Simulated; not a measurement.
# Br6Rh2, a composed functional: a self-consistent calculation at fixed positions

Program: an electronic-structure code (development build), plane waves with its own PAW datasets. The cell is a known structure type with other elements put in, at an estimated volume. It was generated, and needn't be a real material.

## Input

Lengths are in Å, energies in eV and positions fractional. Keys for the starting density, mixing and convergence are left out.

```yaml
crystal:
  lattice:
    - [3.13888368, 5.43369839, 0.0]
    - [3.13888368, -5.43369839, 0.0]
    - [2.09231164, 0.0, -6.00828753]
  atoms:
    - { symbol: Br, position: [0.226, 0.226, 0.781] }
    - { symbol: Br, position: [0.774, 0.774, 0.219] }
    - { symbol: Br, position: [0.425, 0.075, 0.219] }
    - { symbol: Br, position: [0.925, 0.575, 0.781] }
    - { symbol: Br, position: [0.575, 0.925, 0.781] }
    - { symbol: Br, position: [0.075, 0.425, 0.219] }
    - { symbol: Rh, position: [0.167, 0.833, 0.0] }
    - { symbol: Rh, position: [0.833, 0.167, 0.0] }
kpoints:
  mp_grid: { grid: [4, 4, 3], shift: [0.5, 0.5, 0.5] }
magnetization:
  spin_polarized: false
scf:
  occupations: { method: fermi_dirac }
  lower_state_search: "off"
hamiltonian:
  pseudopotentials: { kind: paw }
  xc: { exchange: r2scan, correlation: pbe }
basis:
  ecutwfc: 500
```

## Result

- Free energy: -29588.9226 eV per cell, -3698.6153 eV per atom (its zero depends on the PAW datasets)
- Energy extrapolated to zero smearing: -29588.9226 eV per cell
- Valence electrons: 76
- k-points at the start of the run: 16
- Spin: not polarised

Electrons near each atom are the smooth valence density's integral over a sphere (radii in Å: Br 1.40, Rh 1.40). The spheres may overlap, only waves up to 11 Å⁻¹ are summed, and the values aren't ionic charges.

| Atom | Electrons |
|---|---|
| Br 1 | 6.21 |
| Br 2 | 6.21 |
| Br 3 | 6.23 |
| Br 4 | 6.23 |
| Br 5 | 6.23 |
| Br 6 | 6.23 |
| Rh 7 | 16.47 |
| Rh 8 | 16.47 |

Long-wave Fourier components of the smooth valence density, as its integral over the cell times exp(-iG·r), in electrons:

| h k l | d, Å | Re | Im |
|---|---|---|---|
| 0 0 1 | 6.008 | 36.3 | 0.00 |
| 1 -1 0 | 5.434 | -16.4 | 0.00 |
| 0 1 0 | 5.205 | 15.7 | 0.00 |
| 1 0 0 | 5.205 | 15.7 | 0.00 |
| 0 1 1 | 4.655 | 14.6 | 0.00 |
| 1 0 1 | 4.655 | 14.6 | 0.00 |
| 1 -1 1 | 4.030 | -13.1 | 0.00 |
| 1 -1 -1 | 4.030 | -13.1 | 0.00 |
| 1 0 -1 | 3.469 | 11.3 | 0.00 |
| 0 1 -1 | 3.469 | 11.3 | 0.00 |
| 1 1 1 | 3.092 | 20.2 | 0.00 |
| 1 -2 0 | 3.091 | -20.9 | 0.00 |
| 2 -1 0 | 3.091 | -20.9 | 0.00 |
| 0 1 2 | 3.004 | 9.92 | 0.00 |

This state isn't known to be the ground state.
